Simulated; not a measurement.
# Cu2TaSe2, HSE06: a self-consistent calculation at fixed positions

Program: an electronic-structure code (development build), plane waves with its own PAW datasets. The cell is a known structure type with other elements put in, at an estimated volume. It was generated, and needn't be a real material.

## Input

Lengths are in Å, energies in eV and positions fractional. Keys for the starting density, mixing and convergence are left out.

```yaml
crystal:
  lattice:
    - [1.973655, 3.41847, 0.0]
    - [-1.973655, 3.41847, 0.0]
    - [0.0, 0.0, 6.535102]
  atoms:
    - { symbol: Cu, position: [0.3333, 0.3334, 0.37649], spin: 1.0 }
    - { symbol: Cu, position: [0.6667, 0.6666, 0.62351], spin: 1.0 }
    - { symbol: Ta, position: [0.0, 0.0, 0.0], spin: 0.0 }
    - { symbol: Se, position: [0.3333, 0.3334, 0.7463], spin: 0.0 }
    - { symbol: Se, position: [0.6667, 0.6666, 0.2537], spin: 0.0 }
kpoints:
  mp_grid: { grid: [5, 5, 3], shift: [0, 0, 0] }
magnetization:
  spin_polarized: true
scf:
  occupations: { method: fermi_dirac }
hamiltonian:
  pseudopotentials: { kind: paw }
  xc: hse06
basis:
  ecutwfc: 420
```

## Result

- Free energy: -34121.3631 eV per cell, -6824.2726 eV per atom (its zero depends on the PAW datasets)
- Energy extrapolated to zero smearing: -34121.3406 eV per cell
- Valence electrons: 83
- k-points at the start of the run: 24
- Spin: collinear
- Total spin moment of the cell: about 1.2 μB

Electrons near each atom are the smooth valence density's integral over a sphere (radii in Å: Cu 1.40, Ta 1.40, Se 1.40). The spheres may overlap, only waves up to 11 Å⁻¹ are summed, and the values aren't ionic charges. The spin moments are the program's own, from other spheres that don't overlap.

| Atom | Electrons | Spin moment, μB |
|---|---|---|
| Cu 1 | 18.70 | 0.02 |
| Cu 2 | 18.70 | 0.02 |
| Ta 3 | 10.92 | 0.78 |
| Se 4 | 15.28 | 0.01 |
| Se 5 | 15.28 | 0.01 |

Long-wave Fourier components of the smooth valence density, as its integral over the cell times exp(-iG·r), in electrons:

| h k l | d, Å | Re | Im |
|---|---|---|---|
| 0 0 1 | 6.535 | -15.1 | 0.00 |
| 0 1 0 | 3.418 | -19.7 | 0.00 |
| 1 1 0 | 3.418 | -19.6 | 0.00 |
| 1 0 0 | 3.418 | -19.6 | 0.00 |
| 0 0 2 | 3.268 | -15.2 | 0.00 |
| 0 1 1 | 3.029 | 18.4 | 0.00 |
| 0 1 -1 | 3.029 | 16.2 | 0.00 |
| 1 0 1 | 3.029 | 18.4 | 0.00 |
| 1 0 -1 | 3.029 | 16.2 | 0.00 |
| 1 1 1 | 3.029 | 16.2 | 0.00 |
| 1 1 -1 | 3.029 | 18.4 | 0.00 |
| 0 1 2 | 2.362 | 35.0 | 0.00 |
| 0 1 -2 | 2.362 | -8.07 | 0.00 |
| 1 1 2 | 2.362 | -8.09 | 0.00 |

This state isn't known to be the ground state.
